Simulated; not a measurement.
# Ni2SnMn, PBE: a self-consistent calculation at fixed positions

Program: an electronic-structure code (development build), plane waves with its own PAW datasets. The cell matches entry 1537755 of the Crystallography Open Database, at 0.990 times its volume per atom.

## Input

Lengths are in Å, energies in eV and positions fractional. Keys for the starting density, mixing and convergence are left out.

```yaml
crystal:
  lattice:
    - [0.0, 3.020178, 3.020178]
    - [3.020178, 0.0, 3.020178]
    - [3.020178, 3.020178, 0.0]
  atoms:
    - { symbol: Ni, position: [0.25, 0.25, 0.25] }
    - { symbol: Ni, position: [0.75, 0.75, 0.75] }
    - { symbol: Sn, position: [0.5, 0.5, 0.5] }
    - { symbol: Mn, position: [0.0, 0.0, 0.0] }
kpoints:
  mp_grid: { grid: [5, 5, 5], shift: [0.0, 0.0, 0.0] }
magnetization:
  spin_polarized: false
scf:
  occupations: { method: fermi_dirac }
  lower_state_search: "off"
hamiltonian:
  pseudopotentials: { kind: paw }
  xc: pbe
basis:
  ecutwfc: 420
```

## Result

- Free energy: -21601.8026 eV per cell, -5400.4507 eV per atom (its zero depends on the PAW datasets)
- Energy extrapolated to zero smearing: -21601.6486 eV per cell
- Valence electrons: 65
- k-points at the start of the run: 10
- Spin: not polarised

Electrons near each atom are the smooth valence density's integral over a sphere (radii in Å: Ni 1.38, Sn 1.40, Mn 1.40). The spheres may overlap, only waves up to 11 Å⁻¹ are summed, and the values aren't ionic charges.

| Atom | Electrons |
|---|---|
| Ni 1 | 17.78 |
| Ni 2 | 17.78 |
| Sn 3 | 12.57 |
| Mn 4 | 14.53 |

Long-wave Fourier components of the smooth valence density, as its integral over the cell times exp(-iG·r), in electrons:

| h k l | d, Å | Re | Im |
|---|---|---|---|
| 0 0 1 | 3.487 | 2.15 | 0.00 |
| 0 1 0 | 3.487 | 2.15 | 0.00 |
| 1 0 0 | 3.487 | 2.15 | 0.00 |
| 1 1 1 | 3.487 | 2.15 | 0.00 |
| 0 1 1 | 3.020 | -8.73 | 0.00 |
| 1 0 1 | 3.020 | -8.73 | 0.00 |
| 1 1 0 | 3.020 | -8.73 | 0.00 |
| 0 1 -1 | 2.136 | 35.7 | 0.00 |
| 1 0 -1 | 2.136 | 35.7 | 0.00 |
| 1 1 2 | 2.136 | 35.7 | 0.00 |
| 1 2 1 | 2.136 | 35.7 | 0.00 |
| 1 -1 0 | 2.136 | 35.7 | 0.00 |
| 2 1 1 | 2.136 | 35.7 | 0.00 |
| 0 1 2 | 1.821 | 2.18 | 0.00 |

This state isn't known to be the ground state.
